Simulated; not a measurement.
# Te2AgSb, r2SCAN: a self-consistent calculation at fixed positions

Program: an electronic-structure code (development build), plane waves with its own PAW datasets. The cell matches entry 4111784 of the Crystallography Open Database, at 0.981 times its volume per atom.

## Input

Lengths are in Å, energies in eV and positions fractional. Keys for the starting density, mixing and convergence are left out.

```yaml
crystal:
  lattice:
    - [4.262599, 0.0, 0.0]
    - [-2.131299, 3.691523, 0.0]
    - [-2.131299, 1.230508, 6.96091]
  atoms:
    - { symbol: Te, position: [0.24998, 0.75002, 0.74994] }
    - { symbol: Te, position: [0.75002, 0.24998, 0.25006] }
    - { symbol: Ag, position: [0.5, 0.5, 0.5] }
    - { symbol: Sb, position: [0.0, 0.0, 0.0] }
kpoints:
  mp_grid: { grid: [5, 5, 3], shift: [0.5, 0.5, 0.5] }
magnetization:
  spin_polarized: false
scf:
  occupations: { method: fermi_dirac }
  lower_state_search: "off"
hamiltonian:
  pseudopotentials: { kind: paw }
  xc: r2scan
basis:
  ecutwfc: 500
```

## Result

- Free energy: -28093.0576 eV per cell, -7023.2644 eV per atom (its zero depends on the PAW datasets)
- Energy extrapolated to zero smearing: -28093.0436 eV per cell
- Valence electrons: 66
- k-points at the start of the run: 24
- Spin: not polarised

Electrons near each atom are the smooth valence density's integral over a sphere (radii in Å: Te 1.40, Ag 1.40, Sb 1.40). The spheres may overlap, only waves up to 11 Å⁻¹ are summed, and the values aren't ionic charges.

| Atom | Electrons |
|---|---|
| Te 1 | 14.12 |
| Te 2 | 14.12 |
| Ag 3 | 17.95 |
| Sb 4 | 12.96 |

Long-wave Fourier components of the smooth valence density, as its integral over the cell times exp(-iG·r), in electrons:

| h k l | d, Å | Re | Im |
|---|---|---|---|
| 0 0 1 | 6.961 | -4.22 | 0.00 |
| 1 0 0 | 3.635 | -4.10 | 0.00 |
| 0 1 0 | 3.635 | -4.10 | 0.00 |
| 1 -1 -1 | 3.635 | -4.11 | 0.00 |
| 0 0 2 | 3.481 | 2.62 | 0.00 |
| 1 0 -1 | 3.480 | 2.63 | 0.00 |
| 1 -1 0 | 3.480 | 2.62 | 0.00 |
| 0 1 1 | 3.480 | 2.63 | 0.00 |
| 1 0 1 | 3.014 | 40.4 | 0.00 |
| 0 1 -1 | 3.014 | 40.4 | 0.00 |
| 1 -1 -2 | 3.014 | 40.4 | 0.00 |
| 1 0 -2 | 2.766 | -3.67 | 0.00 |
| 0 1 2 | 2.766 | -3.67 | 0.00 |
| 1 -1 1 | 2.766 | -3.66 | 0.00 |

This state isn't known to be the ground state.
